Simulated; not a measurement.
# Ag, a composed functional: a self-consistent calculation at fixed positions

Program: an electronic-structure code (development build), plane waves with its own PAW datasets. The system is an isolated atom, molecule or cluster in a periodic box.

## Input

Lengths are in Å, energies in eV and positions fractional. Keys for the starting density, mixing and convergence are left out.

```yaml
crystal:
  lattice:
    - [9.314507, 0.0, 0.0]
    - [0.0, 9.314507, 0.0]
    - [0.0, 0.0, 9.314507]
  atoms:
    - { symbol: Ag, position: [0.5, 0.5, 0.5], spin: 1.0 }
kpoints:
  mp_grid: { grid: [1, 1, 1], shift: [0.0, 0.0, 0.0] }
magnetization:
  spin_polarized: true
scf:
  occupations: { method: fermi_dirac }
hamiltonian:
  pseudopotentials: { kind: paw }
  xc: { exchange: { slater: 0.17, rpw86: 0.83 }, correlation: pbe }
basis:
  ecutwfc: 420
```

## Result

- Free energy: -7594.5334 eV per cell, -7594.5334 eV per atom (its zero depends on the PAW datasets)
- Energy extrapolated to zero smearing: -7594.5219 eV per cell
- Valence electrons: 19
- k-points at the start of the run: 1
- Spin: collinear
- Total spin moment of the cell: about 0.9 μB

Electrons near each atom are the smooth valence density's integral over a sphere (radii in Å: Ag 1.40). The spheres may overlap, only waves up to 11 Å⁻¹ are summed, and the values aren't ionic charges. The spin moments are the program's own, from other spheres that don't overlap.

| Atom | Electrons | Spin moment, μB |
|---|---|---|
| Ag 1 | 17.78 | 0.95 |

Long-wave Fourier components of the smooth valence density, as its integral over the cell times exp(-iG·r), in electrons:

| h k l | d, Å | Re | Im |
|---|---|---|---|
| 0 0 1 | 9.315 | -18.1 | 0.00 |
| 0 1 0 | 9.315 | -18.1 | 0.00 |
| 1 0 0 | 9.315 | -18.1 | 0.00 |
| 0 1 1 | 6.586 | 17.3 | 0.00 |
| 0 1 -1 | 6.586 | 17.3 | 0.00 |
| 1 0 1 | 6.586 | 17.3 | 0.00 |
| 1 0 -1 | 6.586 | 17.3 | 0.00 |
| 1 1 0 | 6.586 | 17.3 | 0.00 |
| 1 -1 0 | 6.586 | 17.3 | 0.00 |
| 1 1 1 | 5.378 | -16.5 | 0.00 |
| 1 1 -1 | 5.378 | -16.5 | 0.00 |
| 1 -1 1 | 5.378 | -16.5 | 0.00 |
| 1 -1 -1 | 5.378 | -16.5 | 0.00 |
| 0 0 2 | 4.657 | 15.8 | 0.00 |

This state isn't known to be the ground state.
